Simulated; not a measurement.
# S2SiF6, PBE: a self-consistent calculation at fixed positions

Program: an electronic-structure code (development build), plane waves with its own PAW datasets. The cell is a known structure type with other elements put in, at an estimated volume. It was generated, and needn't be a real material.

## Input

Lengths are in Å, energies in eV and positions fractional. Keys for the starting density, mixing and convergence are left out.

```yaml
crystal:
  lattice:
    - [2.557024, 4.428893, 0.0]
    - [-2.557024, 4.428893, 0.0]
    - [0.0, 0.0, 4.231374]
  atoms:
    - { symbol: S, position: [0.3333, 0.3334, 0.7] }
    - { symbol: S, position: [0.6667, 0.6666, 0.3] }
    - { symbol: Si, position: [0.0, 0.0, 0.0] }
    - { symbol: F, position: [0.148, 0.704, 0.22] }
    - { symbol: F, position: [0.148, 0.148, 0.22] }
    - { symbol: F, position: [0.704, 0.148, 0.22] }
    - { symbol: F, position: [0.852, 0.296, 0.78] }
    - { symbol: F, position: [0.296, 0.852, 0.78] }
    - { symbol: F, position: [0.852, 0.852, 0.78] }
kpoints:
  mp_grid: { grid: [4, 4, 4], shift: [0.0, 0.0, 0.0] }
magnetization:
  spin_polarized: false
scf:
  occupations: { method: methfessel_paxton, width: 0.0126 }
  lower_state_search: "off"
hamiltonian:
  pseudopotentials: { kind: paw }
  xc: pbe
basis:
  ecutwfc: 420
```

## Result

- Free energy: -7282.5426 eV per cell, -809.1714 eV per atom (its zero depends on the PAW datasets)
- Energy extrapolated to zero smearing: -7282.5426 eV per cell
- Valence electrons: 58
- k-points at the start of the run: 24
- Spin: not polarised

Electrons near each atom are the smooth valence density's integral over a sphere (radii in Å: S 1.32, Si 1.40, F 0.96). The spheres may overlap, only waves up to 11 Å⁻¹ are summed, and the values aren't ionic charges.

| Atom | Electrons |
|---|---|
| S 1 | 4.61 |
| S 2 | 4.61 |
| Si 3 | 10.59 |
| F 4 | 6.82 |
| F 5 | 6.82 |
| F 6 | 6.82 |
| F 7 | 6.82 |
| F 8 | 6.82 |
| F 9 | 6.82 |

Long-wave Fourier components of the smooth valence density, as its integral over the cell times exp(-iG·r), in electrons:

| h k l | d, Å | Re | Im |
|---|---|---|---|
| 0 1 0 | 4.429 | 9.49 | 0.00 |
| 1 0 0 | 4.429 | 9.49 | 0.00 |
| 1 1 0 | 4.429 | 9.49 | 0.00 |
| 0 0 1 | 4.231 | 6.52 | 0.00 |
| 0 1 1 | 3.059 | 0.68 | 0.00 |
| 0 1 -1 | 3.059 | 6.50 | 0.00 |
| 1 0 1 | 3.059 | 0.68 | 0.00 |
| 1 0 -1 | 3.059 | 6.50 | 0.00 |
| 1 1 1 | 3.059 | 6.50 | 0.00 |
| 1 1 -1 | 3.059 | 0.68 | 0.00 |
| 1 2 0 | 2.557 | -4.56 | 0.00 |
| 1 -1 0 | 2.557 | -4.56 | 0.00 |
| 2 1 0 | 2.557 | -4.56 | 0.00 |
| 0 2 0 | 2.214 | -13.4 | 0.00 |

This state isn't known to be the ground state.
